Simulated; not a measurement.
# PuSn3, HSE06: a self-consistent calculation at fixed positions

Program: an electronic-structure code (development build), plane waves with its own PAW datasets. The cell matches entry 1537745 of the Crystallography Open Database, at 1.001 times its volume per atom.

## Input

Lengths are in Å, energies in eV and positions fractional. Keys for the starting density, mixing and convergence are left out.

```yaml
crystal:
  lattice:
    - [4.631629, 0.0, 0.0]
    - [0.0, 4.631629, 0.0]
    - [0.0, 0.0, 4.631629]
  atoms:
    - { symbol: Pu, position: [0.0, 0.0, 0.0] }
    - { symbol: Sn, position: [0.0, 0.5, 0.5] }
    - { symbol: Sn, position: [0.5, 0.0, 0.5] }
    - { symbol: Sn, position: [0.5, 0.5, 0.0] }
kpoints:
  mp_grid: { grid: [2, 2, 2], shift: [0, 0, 0] }
magnetization:
  spin_polarized: false
scf:
  occupations: { method: fermi_dirac }
hamiltonian:
  pseudopotentials: { kind: paw }
  xc: hse06
basis:
  ecutwfc: 420
```

## Result

The hybrid ran on the mesh above. Its free energy and density were then corrected to a 4×4×4 mesh, by adding the change that a PBE run showed between the two meshes.

- Free energy: -33153.1578 eV per cell, -8288.2894 eV per atom (its zero depends on the PAW datasets)
- Valence electrons: 58
- Spin: not polarised

Electrons near each atom are the smooth valence density's integral over a sphere (radii in Å: Pu 1.40, Sn 1.40). The spheres may overlap, only waves up to 11 Å⁻¹ are summed, and the values aren't ionic charges.

| Atom | Electrons |
|---|---|
| Pu 1 | 13.28 |
| Sn 2 | 12.26 |
| Sn 3 | 12.26 |
| Sn 4 | 12.26 |

Long-wave Fourier components of the smooth valence density, as the integral over the cell of the density times exp(-iG·r), in electrons:

| h k l | d, Å | Re | Im |
|---|---|---|---|
| 0 0 1 | 4.632 | 0.39 | 0.00 |
| 0 1 0 | 4.632 | 0.39 | 0.00 |
| 1 0 0 | 4.632 | 0.39 | 0.00 |
| 0 1 1 | 3.275 | -0.54 | 0.00 |
| 0 1 -1 | 3.275 | -0.54 | 0.00 |
| 1 0 1 | 3.275 | -0.54 | 0.00 |
| 1 0 -1 | 3.275 | -0.54 | 0.00 |
| 1 1 0 | 3.275 | -0.54 | 0.00 |
| 1 -1 0 | 3.275 | -0.54 | 0.00 |
| 1 1 1 | 2.674 | 28.2 | 0.00 |
| 1 1 -1 | 2.674 | 28.2 | 0.00 |
| 1 -1 1 | 2.674 | 28.2 | 0.00 |
| 1 -1 -1 | 2.674 | 28.2 | 0.00 |
| 0 0 2 | 2.316 | 23.6 | 0.00 |

This state isn't known to be the ground state.
